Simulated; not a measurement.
# Tl4Hf2Se6S, LDA: a self-consistent calculation at fixed positions

Program: an electronic-structure code (development build), plane waves with its own PAW datasets. The cell is a crystal's, with a point defect. It was generated, and needn't be a real material.

## Input

Lengths are in Å, energies in eV and positions fractional. Keys for the starting density, mixing and convergence are left out.

```yaml
crystal:
  lattice:
    - [8.524537, -0.013188, -0.012055]
    - [-0.006277, 3.998322, 0.058167]
    - [-1.452513, 0.16008, 10.995762]
  atoms:
    - { symbol: Tl, position: [0.062156, 0.241574, 0.681675] }
    - { symbol: Tl, position: [0.882094, 0.761071, 0.329853] }
    - { symbol: Tl, position: [0.761157, 0.255567, 0.003369] }
    - { symbol: Tl, position: [0.309708, 0.761775, 0.005578] }
    - { symbol: Hf, position: [0.428072, 0.210025, 0.32838] }
    - { symbol: Hf, position: [0.535595, 0.786461, 0.644676] }
    - { symbol: Se, position: [0.088096, 0.228873, 0.157732] }
    - { symbol: Se, position: [0.865954, 0.783727, 0.831241] }
    - { symbol: Se, position: [0.423498, 0.275034, 0.790066] }
    - { symbol: Se, position: [0.551363, 0.740496, 0.225056] }
    - { symbol: Se, position: [0.653513, 0.220341, 0.494523] }
    - { symbol: Se, position: [0.310998, 0.707353, 0.501902] }
    - { symbol: S, position: [0.186264, 0.737055, 0.766396] }
kpoints:
  mp_grid: { grid: [2, 5, 2], shift: [0.5, 0.0, 0.5] }
magnetization:
  spin_polarized: false
scf:
  occupations: { method: fermi_dirac }
  lower_state_search: "off"
hamiltonian:
  pseudopotentials: { kind: paw }
  xc: lda
total_charge: 2
basis:
  ecutwfc: 420
```

## Result

- Free energy: -108728.9576 eV per cell, -8363.7660 eV per atom (its zero depends on the PAW datasets)
- Energy extrapolated to zero smearing: -108728.8411 eV per cell
- Valence electrons: 204
- k-points at the start of the run: 10
- Spin: not polarised

Electrons near each atom are the smooth valence density's integral over a sphere (radii in Å: Tl 1.40, Hf 1.40, Se 1.40, S 1.32). The spheres may overlap, only waves up to 11 Å⁻¹ are summed, and the values aren't ionic charges.

| Atom | Electrons |
|---|---|
| Tl 1 | 11.33 |
| Tl 2 | 11.09 |
| Tl 3 | 11.12 |
| Tl 4 | 11.13 |
| Hf 5 | 23.79 |
| Hf 6 | 23.83 |
| Se 7 | 14.64 |
| Se 8 | 14.72 |
| Se 9 | 14.90 |
| Se 10 | 15.07 |
| Se 11 | 15.07 |
| Se 12 | 15.10 |
| S 13 | 5.27 |

Long-wave Fourier components of the smooth valence density, as its integral over the cell times exp(-iG·r), in electrons:

| h k l | d, Å | Re | Im |
|---|---|---|---|
| 0 0 1 | 10.990 | -21.7 | 2.89 |
| 1 0 0 | 8.450 | -46.4 | -6.37 |
| 1 0 -1 | 7.173 | 35.5 | -2.48 |
| 1 0 1 | 6.307 | 29.9 | 5.91 |
| 0 0 2 | 5.495 | -24.4 | -0.22 |
| 1 0 -2 | 4.913 | 9.42 | 6.12 |
| 1 0 2 | 4.351 | -4.66 | 3.57 |
| 2 0 0 | 4.225 | 28.5 | 15.6 |
| 2 0 -1 | 4.131 | -14.9 | 10.5 |
| 0 1 0 | 3.997 | 11.3 | 3.64 |
| 0 1 1 | 3.792 | -20.1 | -6.30 |
| 2 0 1 | 3.780 | -17.5 | 4.54 |
| 0 1 -1 | 3.722 | 14.5 | -3.16 |
| 0 0 3 | 3.663 | 6.33 | 1.92 |

This state isn't known to be the ground state.
